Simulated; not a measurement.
# Cr4Ge8, r2SCAN: a self-consistent calculation at fixed positions

Program: an electronic-structure code (development build), plane waves with its own PAW datasets. The cell is a known structure type with other elements put in, then strained and with its atoms displaced. It was generated, and needn't be a real material.

## Input

Lengths are in Å, energies in eV and positions fractional. Keys for the starting density, mixing and convergence are left out.

```yaml
crystal:
  lattice:
    - [0.015972, 4.77413, -0.12083]
    - [0.21536, -2.592233, 8.617119]
    - [4.490696, 2.400982, 0.054196]
  atoms:
    - { symbol: Cr, position: [0.847921, 0.733342, 0.998917] }
    - { symbol: Cr, position: [0.114067, 0.247528, 0.993256] }
    - { symbol: Cr, position: [0.387775, 0.754578, 0.48352] }
    - { symbol: Cr, position: [0.124253, 0.251254, 0.489895] }
    - { symbol: Ge, position: [0.591961, 0.165584, 0.994142] }
    - { symbol: Ge, position: [0.39987, 0.8305, 0.007879] }
    - { symbol: Ge, position: [0.650378, 0.33195, 0.511817] }
    - { symbol: Ge, position: [0.845384, 0.669634, 0.504718] }
    - { symbol: Ge, position: [0.820574, 0.994622, 0.321907] }
    - { symbol: Ge, position: [0.177051, 0.989162, 0.685501] }
    - { symbol: Ge, position: [0.412901, 0.509436, 0.17515] }
    - { symbol: Ge, position: [0.113141, 0.48855, 0.798702] }
kpoints:
  mp_grid: { grid: [5, 2, 4], shift: [0.0, 0.0, 0.5] }
magnetization:
  spin_polarized: false
scf:
  occupations: { method: gaussian, width: 0.1708 }
  lower_state_search: "off"
hamiltonian:
  pseudopotentials: { kind: paw }
  xc: r2scan
basis:
  ecutwfc: 500
```

## Result

- Free energy: -47950.6141 eV per cell, -3995.8845 eV per atom (its zero depends on the PAW datasets)
- Energy extrapolated to zero smearing: -47950.5527 eV per cell
- Valence electrons: 168
- k-points at the start of the run: 20
- Spin: not polarised

Electrons near each atom are the smooth valence density's integral over a sphere (radii in Å: Cr 1.40, Ge 1.40). The spheres may overlap, only waves up to 11 Å⁻¹ are summed, and the values aren't ionic charges.

| Atom | Electrons |
|---|---|
| Cr 1 | 13.92 |
| Cr 2 | 13.81 |
| Cr 3 | 13.93 |
| Cr 4 | 13.79 |
| Ge 5 | 13.07 |
| Ge 6 | 13.07 |
| Ge 7 | 13.07 |
| Ge 8 | 13.13 |
| Ge 9 | 13.08 |
| Ge 10 | 12.99 |
| Ge 11 | 13.13 |
| Ge 12 | 13.06 |

Long-wave Fourier components of the smooth valence density, as its integral over the cell times exp(-iG·r), in electrons:

| h k l | d, Å | Re | Im |
|---|---|---|---|
| 0 1 0 | 8.540 | -0.70 | 1.33 |
| 0 0 1 | 4.478 | -0.78 | 0.61 |
| 0 2 0 | 4.270 | -23.4 | 0.54 |
| 1 -1 0 | 4.140 | 7.04 | 10.7 |
| 1 -1 1 | 4.120 | 12.0 | -6.27 |
| 1 0 1 | 4.083 | 8.92 | 10.2 |
| 0 1 1 | 4.053 | 6.21 | -1.50 |
| 1 0 0 | 4.012 | 4.18 | -8.34 |
| 0 1 -1 | 3.884 | 0.01 | 0.76 |
| 1 -2 0 | 3.493 | -9.62 | 0.49 |
| 1 -2 1 | 3.425 | -0.89 | -8.74 |
| 1 1 1 | 3.362 | -1.82 | -1.46 |
| 1 1 0 | 3.273 | -4.34 | -4.12 |
| 0 2 1 | 3.174 | -2.97 | -2.97 |

This state isn't known to be the ground state.
